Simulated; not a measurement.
# La3In, PBE with spin-orbit coupling: a self-consistent calculation at fixed positions

Program: an electronic-structure code (development build), plane waves with its own PAW datasets. The cell matches entry 1538091 of the Crystallography Open Database, at 0.993 times its volume per atom.

## Input

Lengths are in Å, energies in eV and positions fractional. Keys for the starting density, mixing and convergence are left out.

```yaml
crystal:
  lattice:
    - [5.098553, 0.0, 0.0]
    - [0.0, 5.098553, 0.0]
    - [0.0, 0.0, 5.098553]
  atoms:
    - { symbol: La, position: [0.0, 0.5, 0.5] }
    - { symbol: La, position: [0.5, 0.0, 0.5] }
    - { symbol: La, position: [0.5, 0.5, 0.0] }
    - { symbol: In, position: [0.0, 0.0, 0.0] }
kpoints:
  mp_grid: { grid: [4, 4, 4], shift: [0.5, 0.5, 0.5] }
magnetization:
  noncollinear: true
  spin_orbit: true
scf:
  occupations: { method: fermi_dirac, width: 0.0106 }
hamiltonian:
  pseudopotentials: { kind: paw_fr }
  xc: pbe
basis:
  ecutwfc: 420
```

## Result

- Free energy: -24367.1970 eV per cell, -6091.7993 eV per atom (its zero depends on the PAW datasets)
- Energy extrapolated to zero smearing: -24367.1930 eV per cell
- Valence electrons: 46
- k-points at the start of the run: 4
- Spin: spinor wavefunctions, with every site's spin moment under 0.01 μB

Electrons near each atom are the smooth valence density's integral over a sphere (radii in Å: La 1.40, In 1.40). The spheres may overlap, only waves up to 11 Å⁻¹ are summed, and the values aren't ionic charges.

| Atom | Electrons |
|---|---|
| La 1 | 8.27 |
| La 2 | 8.27 |
| La 3 | 8.27 |
| In 4 | 11.47 |

Long-wave Fourier components of the smooth valence density, as its integral over the cell times exp(-iG·r), in electrons:

| h k l | d, Å | Re | Im |
|---|---|---|---|
| 0 0 1 | 5.099 | 3.12 | 0.00 |
| 0 1 0 | 5.099 | 3.12 | 0.00 |
| 1 0 0 | 5.099 | 3.12 | 0.00 |
| 0 1 1 | 3.605 | 3.61 | 0.00 |
| 0 1 -1 | 3.605 | 3.61 | 0.00 |
| 1 0 1 | 3.605 | 3.61 | 0.00 |
| 1 0 -1 | 3.605 | 3.61 | 0.00 |
| 1 1 0 | 3.605 | 3.61 | 0.00 |
| 1 -1 0 | 3.605 | 3.61 | 0.00 |
| 1 1 1 | 2.944 | 18.9 | 0.00 |
| 1 1 -1 | 2.944 | 18.9 | 0.00 |
| 1 -1 1 | 2.944 | 18.9 | 0.00 |
| 1 -1 -1 | 2.944 | 18.9 | 0.00 |
| 0 0 2 | 2.549 | 15.0 | 0.00 |

A later search on this cell and these settings reached a state 4.7 meV per atom lower, so the state above isn't the ground state.
